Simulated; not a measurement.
# Zr2W4, LDA with spin-orbit coupling: a self-consistent calculation at fixed positions

Program: an electronic-structure code (development build), plane waves with its own PAW datasets. The cell is a known structure type with other elements put in, then strained and with its atoms displaced. It was generated, and needn't be a real material.

## Input

Lengths are in Å, energies in eV and positions fractional. Keys for the starting density, mixing and convergence are left out.

```yaml
crystal:
  lattice:
    - [0.011423, 3.803853, 3.815863]
    - [3.811733, 0.027646, 3.79964]
    - [3.798526, 3.774425, 0.040852]
  atoms:
    - { symbol: Zr, position: [0.005215, 0.972657, 0.014096] }
    - { symbol: Zr, position: [0.237414, 0.24167, 0.251908] }
    - { symbol: W, position: [0.649691, 0.601877, 0.644508], spin: 1, spin_axis: [0.70933, 0.70483, 0.00763] }
    - { symbol: W, position: [0.136057, 0.643012, 0.606145], spin: 1, spin_axis: [0.70933, 0.70483, 0.00763] }
    - { symbol: W, position: [0.624784, 0.609951, 0.130189], spin: 1, spin_axis: [0.70933, 0.70483, 0.00763] }
    - { symbol: W, position: [0.638705, 0.115457, 0.606586], spin: 1, spin_axis: [0.70933, 0.70483, 0.00763] }
kpoints:
  mp_grid: { grid: [4, 4, 4], shift: [0.5, 0.5, 0.0] }
magnetization:
  noncollinear: true
  spin_orbit: true
scf:
  occupations: { method: fermi_dirac, width: 0.0206 }
hamiltonian:
  pseudopotentials: { kind: paw_fr }
  xc: lda
basis:
  ecutwfc: 420
```

## Result

- Free energy: -48770.8739 eV per cell, -8128.4790 eV per atom (its zero depends on the PAW datasets)
- Energy extrapolated to zero smearing: -48770.8701 eV per cell
- Valence electrons: 80
- k-points at the start of the run: 64
- Spin: spinor wavefunctions, with every site's spin moment under 0.01 μB

Electrons near each atom are the smooth valence density's integral over a sphere (radii in Å: Zr 1.40, W 1.40). The spheres may overlap, only waves up to 11 Å⁻¹ are summed, and the values aren't ionic charges.

| Atom | Electrons |
|---|---|
| Zr 1 | 10.06 |
| Zr 2 | 10.05 |
| W 3 | 12.73 |
| W 4 | 12.76 |
| W 5 | 12.80 |
| W 6 | 12.76 |

Long-wave Fourier components of the smooth valence density, as its integral over the cell times exp(-iG·r), in electrons:

| h k l | d, Å | Re | Im |
|---|---|---|---|
| 1 1 1 | 4.404 | -5.47 | -7.31 |
| 1 0 0 | 4.386 | -4.05 | 6.93 |
| 0 1 0 | 4.361 | -6.04 | 6.86 |
| 0 0 1 | 4.341 | -7.03 | 4.07 |
| 0 1 1 | 3.799 | -1.97 | 0.17 |
| 1 1 0 | 3.787 | 2.74 | -0.06 |
| 1 0 1 | 3.775 | -2.48 | -1.06 |
| 2 1 1 | 2.694 | 10.5 | 4.24 |
| 1 2 1 | 2.691 | 9.97 | 0.90 |
| 1 -1 0 | 2.679 | 9.85 | -2.71 |
| 1 1 2 | 2.677 | 10.2 | 3.45 |
| 1 0 -1 | 2.674 | 10.1 | 0.22 |
| 0 1 -1 | 2.654 | 9.55 | 1.38 |
| 2 2 1 | 2.297 | 10.2 | -11.9 |

This state isn't known to be the ground state.
